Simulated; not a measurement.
# Te4Sc4, PBE: a self-consistent calculation at fixed positions

Program: an electronic-structure code (development build), plane waves with its own PAW datasets. The cell is disordered. It was generated, and needn't be a real material.

## Input

Lengths are in Å, energies in eV and positions fractional. Keys for the starting density, mixing and convergence are left out.

```yaml
crystal:
  lattice:
    - [5.250123, -0.216341, -0.186919]
    - [0.130843, 6.148648, -0.256534]
    - [-0.383782, 0.686539, 6.396081]
  atoms:
    - { symbol: Te, position: [0.205742, 0.180204, 0.729845] }
    - { symbol: Te, position: [0.949416, 0.026134, 0.328608] }
    - { symbol: Te, position: [0.624396, 0.941195, 0.64262] }
    - { symbol: Te, position: [0.928566, 0.759534, 0.987303] }
    - { symbol: Sc, position: [0.455202, 0.80058, 0.203113] }
    - { symbol: Sc, position: [0.742385, 0.303457, 0.927135] }
    - { symbol: Sc, position: [0.911706, 0.563208, 0.517518] }
    - { symbol: Sc, position: [0.4304, 0.292195, 0.327434] }
kpoints:
  mp_grid: { grid: [4, 3, 3], shift: [0.0, 0.0, 0.0] }
magnetization:
  spin_polarized: false
scf:
  occupations: { method: fermi_dirac }
  lower_state_search: "off"
hamiltonian:
  pseudopotentials: { kind: paw }
  xc: pbe
basis:
  ecutwfc: 420
```

## Result

- Free energy: -36463.7527 eV per cell, -4557.9691 eV per atom (its zero depends on the PAW datasets)
- Energy extrapolated to zero smearing: -36463.6068 eV per cell
- Valence electrons: 108
- k-points at the start of the run: 19
- Spin: not polarised

Electrons near each atom are the smooth valence density's integral over a sphere (radii in Å: Te 1.40, Sc 1.40). The spheres may overlap, only waves up to 11 Å⁻¹ are summed, and the values aren't ionic charges.

| Atom | Electrons |
|---|---|
| Te 1 | 14.24 |
| Te 2 | 14.29 |
| Te 3 | 14.32 |
| Te 4 | 14.25 |
| Sc 5 | 9.51 |
| Sc 6 | 9.47 |
| Sc 7 | 9.45 |
| Sc 8 | 9.51 |

Long-wave Fourier components of the smooth valence density, as its integral over the cell times exp(-iG·r), in electrons:

| h k l | d, Å | Re | Im |
|---|---|---|---|
| 0 0 1 | 6.400 | -5.81 | 1.38 |
| 0 1 0 | 6.142 | 21.8 | -1.36 |
| 1 0 0 | 5.232 | 9.02 | 13.7 |
| 0 1 1 | 4.576 | 2.57 | 8.66 |
| 0 1 -1 | 4.300 | -14.1 | 6.59 |
| 1 0 -1 | 4.261 | 5.77 | 1.51 |
| 1 -1 0 | 4.007 | 11.6 | -4.82 |
| 1 1 0 | 3.959 | -14.0 | 5.86 |
| 1 0 1 | 3.869 | 2.95 | 5.15 |
| 1 -1 -1 | 3.588 | -4.91 | -5.51 |
| 1 1 -1 | 3.420 | 6.84 | 22.4 |
| 1 1 1 | 3.317 | 15.6 | -19.4 |
| 1 -1 1 | 3.232 | -1.33 | -13.4 |
| 0 0 2 | 3.200 | -6.32 | 3.34 |

This state isn't known to be the ground state.
